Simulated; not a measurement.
# Au2CrAg, HSE06: a self-consistent calculation at fixed positions

Program: an electronic-structure code (development build), plane waves with its own PAW datasets. The cell is a known structure type with other elements put in, at an estimated volume. It was generated, and needn't be a real material.

## Input

Lengths are in Å, energies in eV and positions fractional. Keys for the starting density, mixing and convergence are left out.

```yaml
crystal:
  lattice:
    - [1.780033, 3.083107, 0.0]
    - [-1.780033, 3.083107, 0.0]
    - [-1.780033, 1.027699, 6.412604]
  atoms:
    - { symbol: Au, position: [0.26, 0.48, 0.78] }
    - { symbol: Cr, position: [0.86, 0.28, 0.58] }
    - { symbol: Au, position: [0.13, 0.74, 0.39] }
    - { symbol: Ag, position: [0.0, 0.0, 0.0] }
kpoints:
  mp_grid: { grid: [4, 4, 2], shift: [0, 0, 0] }
magnetization:
  spin_polarized: false
scf:
  occupations: { method: cold, width: 0.185 }
hamiltonian:
  pseudopotentials: { kind: paw }
  xc: hse06
basis:
  ecutwfc: 420
```

## Result

The hybrid ran on the mesh above. Its free energy and density were then corrected to a 6×6×3 mesh, by adding the change that a PBE run showed between the two meshes.

- Free energy: -37268.1825 eV per cell, -9317.0456 eV per atom (its zero depends on the PAW datasets)
- Valence electrons: 71
- k-points at the start of the run: 14
- Spin: not polarised

Electrons near each atom are the smooth valence density's integral over a sphere (radii in Å: Au 1.40, Cr 1.40, Ag 1.40). The spheres may overlap, only waves up to 11 Å⁻¹ are summed, and the values aren't ionic charges.

| Atom | Electrons |
|---|---|
| Au 1 | 18.46 |
| Cr 2 | 14.04 |
| Au 3 | 18.25 |
| Ag 4 | 18.45 |

Long-wave Fourier components of the smooth valence density, as its integral over the cell times exp(-iG·r), in electrons:

| h k l | d, Å | Re | Im |
|---|---|---|---|
| 0 0 1 | 6.413 | -3.73 | 11.9 |
| 0 0 2 | 3.206 | 9.28 | 8.43 |
| 0 1 1 | 3.044 | 26.2 | -13.1 |
| 1 0 0 | 3.044 | 26.1 | -13.2 |
| 1 1 0 | 3.044 | 26.1 | 13.2 |
| 0 1 0 | 2.936 | -1.41 | 0.92 |
| 1 0 -1 | 2.936 | -1.42 | 0.94 |
| 1 1 1 | 2.936 | -1.42 | -0.94 |
| 0 1 2 | 2.596 | 3.12 | -4.25 |
| 1 0 1 | 2.596 | 3.19 | -4.27 |
| 1 1 -1 | 2.596 | 3.19 | 4.27 |
| 0 1 -1 | 2.406 | -0.21 | 8.79 |
| 1 0 -2 | 2.406 | -0.26 | 8.78 |
| 1 1 2 | 2.406 | -0.26 | -8.78 |

This state isn't known to be the ground state.
